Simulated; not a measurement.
# V2Zr2Si2, a composed functional +U: a self-consistent calculation at fixed positions

Program: an electronic-structure code (development build), plane waves with its own PAW datasets. The cell matches entry 9008332 of the Crystallography Open Database, at 1.025 times its volume per atom.

## Input

Lengths are in Å, energies in eV and positions fractional. Keys for the starting density, mixing and convergence are left out.

```yaml
crystal:
  lattice:
    - [3.726057, 0.0, 0.0]
    - [0.0, 3.726057, 0.0]
    - [0.0, 0.0, 7.272618]
  atoms:
    - { symbol: V, position: [0.0, 0.0, 0.0] }
    - { symbol: V, position: [0.5, 0.5, 0.0] }
    - { symbol: Zr, position: [0.5, 0.0, 0.64] }
    - { symbol: Zr, position: [0.0, 0.5, 0.36] }
    - { symbol: Si, position: [0.5, 0.0, 0.255] }
    - { symbol: Si, position: [0.0, 0.5, 0.745] }
kpoints:
  mp_grid: { grid: [5, 5, 3], shift: [0.5, 0.5, 0.0] }
magnetization:
  spin_polarized: false
scf:
  occupations: { method: fermi_dirac }
  lower_state_search: "off"
hamiltonian:
  pseudopotentials: { kind: paw }
  xc:
    exchange: { pbe: { weight: 1.0, kappa: 0.899, mu: 0.1404 } }
    correlation: pbe
  hubbard:
    projectors: all-electron-ortho-atomic
    sites: [{ species: V, l: d, u_eff: 1.2 }]
basis:
  ecutwfc: 420
```

## Result

- Free energy: -15288.6925 eV per cell, -2548.1154 eV per atom (its zero depends on the PAW datasets)
- Energy extrapolated to zero smearing: -15288.6308 eV per cell
- Valence electrons: 58
- k-points at the start of the run: 12
- Spin: not polarised

Electrons near each atom are the smooth valence density's integral over a sphere (radii in Å: V 1.40, Zr 1.40, Si 1.40). The spheres may overlap, only waves up to 11 Å⁻¹ are summed, and the values aren't ionic charges.

| Atom | Electrons |
|---|---|
| V 1 | 12.29 |
| V 2 | 12.29 |
| Zr 3 | 10.07 |
| Zr 4 | 10.07 |
| Si 5 | 3.67 |
| Si 6 | 3.67 |

Eigenvalues of the Hubbard occupation matrices (for one spin):

- V 1 3d: 0.28 0.36 0.36 0.43 0.56
- V 2 3d: 0.28 0.36 0.36 0.43 0.56

Long-wave Fourier components of the smooth valence density, as its integral over the cell times exp(-iG·r), in electrons:

| h k l | d, Å | Re | Im |
|---|---|---|---|
| 0 0 1 | 7.273 | 10.3 | 0.00 |
| 0 0 2 | 3.636 | 12.8 | 0.00 |
| 0 1 1 | 3.316 | 0.00 | 7.35 |
| 0 1 -1 | 3.316 | 0.00 | -7.35 |
| 1 0 1 | 3.316 | 0.00 | -7.35 |
| 1 0 -1 | 3.316 | 0.00 | 7.35 |
| 1 1 0 | 2.635 | 3.61 | 0.00 |
| 1 -1 0 | 2.635 | 3.61 | 0.00 |
| 0 1 2 | 2.602 | 0.00 | -9.46 |
| 0 1 -2 | 2.602 | 0.00 | 9.46 |
| 1 0 2 | 2.602 | 0.00 | 9.46 |
| 1 0 -2 | 2.602 | 0.00 | -9.46 |
| 1 1 1 | 2.477 | 19.9 | 0.00 |
| 1 1 -1 | 2.477 | 19.9 | 0.00 |

This state isn't known to be the ground state.
